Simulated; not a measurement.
# Bi2EuPtO4, a composed functional: a self-consistent calculation at fixed positions

Program: an electronic-structure code (development build), plane waves with its own PAW datasets. The cell is a slab in vacuum. It was generated, and needn't be a real material.

## Input

Lengths are in Å, energies in eV and positions fractional. Keys for the starting density, mixing and convergence are left out.

```yaml
crystal:
  lattice:
    - [5.416107, 0.0, 0.0]
    - [0.012312, 8.969676, 0.0]
    - [0.0, 0.0, 10.023154]
  atoms:
    - { symbol: Bi, position: [0.125851, 0.726984, 0.183425] }
    - { symbol: Bi, position: [0.108909, 0.281714, 0.224098] }
    - { symbol: Eu, position: [0.650242, 0.999375, 0.194883] }
    - { symbol: Pt, position: [0.619152, 0.493031, 0.20456] }
    - { symbol: O, position: [0.897171, 0.837654, 0.068464] }
    - { symbol: O, position: [0.370324, 0.82381, 0.060171] }
    - { symbol: O, position: [0.887286, 0.155014, 0.071671] }
    - { symbol: O, position: [0.361213, 0.151979, 0.07526] }
kpoints:
  mp_grid: { grid: [4, 2, 1], shift: [0.5, 0.5, 0.0] }
magnetization:
  spin_polarized: false
scf:
  occupations: { method: fermi_dirac, width: 0.036 }
  lower_state_search: standard
hamiltonian:
  pseudopotentials: { kind: paw }
  xc: { exchange: r2scan, correlation: pbe }
basis:
  ecutwfc: 500
```

## Result

- Free energy: -48388.9601 eV per cell, -6048.6200 eV per atom (its zero depends on the PAW datasets)
- Energy extrapolated to zero smearing: -48388.9222 eV per cell
- Valence electrons: 89
- k-points at the start of the run: 4
- Spin: not polarised

Electrons near each atom are the smooth valence density's integral over a sphere (radii in Å: Bi 1.40, Eu 1.40, Pt 1.40, O 0.95). The spheres may overlap, only waves up to 11 Å⁻¹ are summed, and the values aren't ionic charges.

| Atom | Electrons |
|---|---|
| Bi 1 | 13.01 |
| Bi 2 | 12.60 |
| Eu 3 | 14.64 |
| Pt 4 | 16.63 |
| O 5 | 5.63 |
| O 6 | 5.55 |
| O 7 | 5.48 |
| O 8 | 5.42 |

Long-wave Fourier components of the smooth valence density, as its integral over the cell times exp(-iG·r), in electrons:

| h k l | d, Å | Re | Im |
|---|---|---|---|
| 0 0 1 | 10.023 | 40.1 | -67.3 |
| 0 1 0 | 8.970 | 6.22 | 0.00 |
| 0 1 1 | 6.684 | 8.90 | 4.78 |
| 0 1 -1 | 6.684 | 12.4 | 2.58 |
| 1 0 0 | 5.416 | -0.51 | 4.25 |
| 0 0 2 | 5.012 | -26.9 | -45.3 |
| 1 0 1 | 4.765 | 4.74 | 2.01 |
| 1 0 -1 | 4.765 | -4.83 | -0.23 |
| 1 1 0 | 4.639 | 3.00 | 1.81 |
| 1 -1 0 | 4.634 | -0.14 | 2.75 |
| 0 2 0 | 4.485 | -3.14 | 1.49 |
| 0 1 2 | 4.375 | 16.7 | -2.92 |
| 0 1 -2 | 4.375 | 8.80 | 11.8 |
| 1 1 1 | 4.210 | 4.50 | 0.81 |

This state isn't known to be the ground state.
